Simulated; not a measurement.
# ZnPd, a composed functional: a self-consistent calculation at fixed positions

Program: an electronic-structure code (development build), plane waves with its own PAW datasets. The cell is a known structure type with other elements put in, at an estimated volume. It was generated, and needn't be a real material.

## Input

Lengths are in Å, energies in eV and positions fractional. Keys for the starting density, mixing and convergence are left out.

```yaml
crystal:
  lattice:
    - [0.0, 2.453219, 2.453219]
    - [2.453219, 0.0, 2.453219]
    - [2.453219, 2.453219, 0.0]
  atoms:
    - { symbol: Zn, position: [0.0, 0.0, 0.0] }
    - { symbol: Pd, position: [0.25, 0.25, 0.25], spin: 1.0 }
kpoints:
  mp_grid: { grid: [4, 4, 4], shift: [0, 0, 0] }
magnetization:
  spin_polarized: true
scf:
  occupations: { method: fermi_dirac }
hamiltonian:
  pseudopotentials: { kind: paw }
  xc: { exchange: pbesol, correlation: pbesol, exx: { coeff: 0.143 } }
basis:
  ecutwfc: 420
```

## Result

The hybrid ran on the mesh above. Its free energy and density were then corrected to a 6×6×6 mesh, by adding the change that a PBEsol run showed between the two meshes.

- Free energy: -10202.9471 eV per cell, -5101.4735 eV per atom (its zero depends on the PAW datasets)
- Valence electrons: 30
- k-points at the start of the run: 8
- Spin: collinear, with every site's spin moment under 0.01 μB

Electrons near each atom are the smooth valence density's integral over a sphere (radii in Å: Zn 1.40, Pd 1.40). The spheres may overlap, only waves up to 11 Å⁻¹ are summed, and the values aren't ionic charges.

| Atom | Electrons |
|---|---|
| Zn 1 | 12.80 |
| Pd 2 | 18.09 |

Long-wave Fourier components of the smooth valence density, as its integral over the cell times exp(-iG·r), in electrons:

| h k l | d, Å | Re | Im |
|---|---|---|---|
| 0 1 0 | 2.833 | 8.15 | -11.1 |
| 1 0 0 | 2.833 | 8.15 | -11.1 |
| 1 1 1 | 2.833 | 8.15 | 11.1 |
| 0 0 1 | 2.833 | 8.15 | -11.1 |
| 0 1 1 | 2.453 | -2.22 | 0.00 |
| 1 0 1 | 2.453 | -2.22 | 0.00 |
| 1 1 0 | 2.453 | -2.22 | 0.00 |
| 1 2 1 | 1.735 | 11.5 | 0.00 |
| 2 1 1 | 1.735 | 11.5 | 0.00 |
| 0 1 -1 | 1.735 | 11.5 | 0.00 |
| 1 0 -1 | 1.735 | 11.5 | 0.00 |
| 1 1 2 | 1.735 | 11.5 | 0.00 |
| 1 -1 0 | 1.735 | 11.5 | 0.00 |
| 0 2 1 | 1.479 | 4.72 | 4.06 |

This state isn't known to be the ground state.
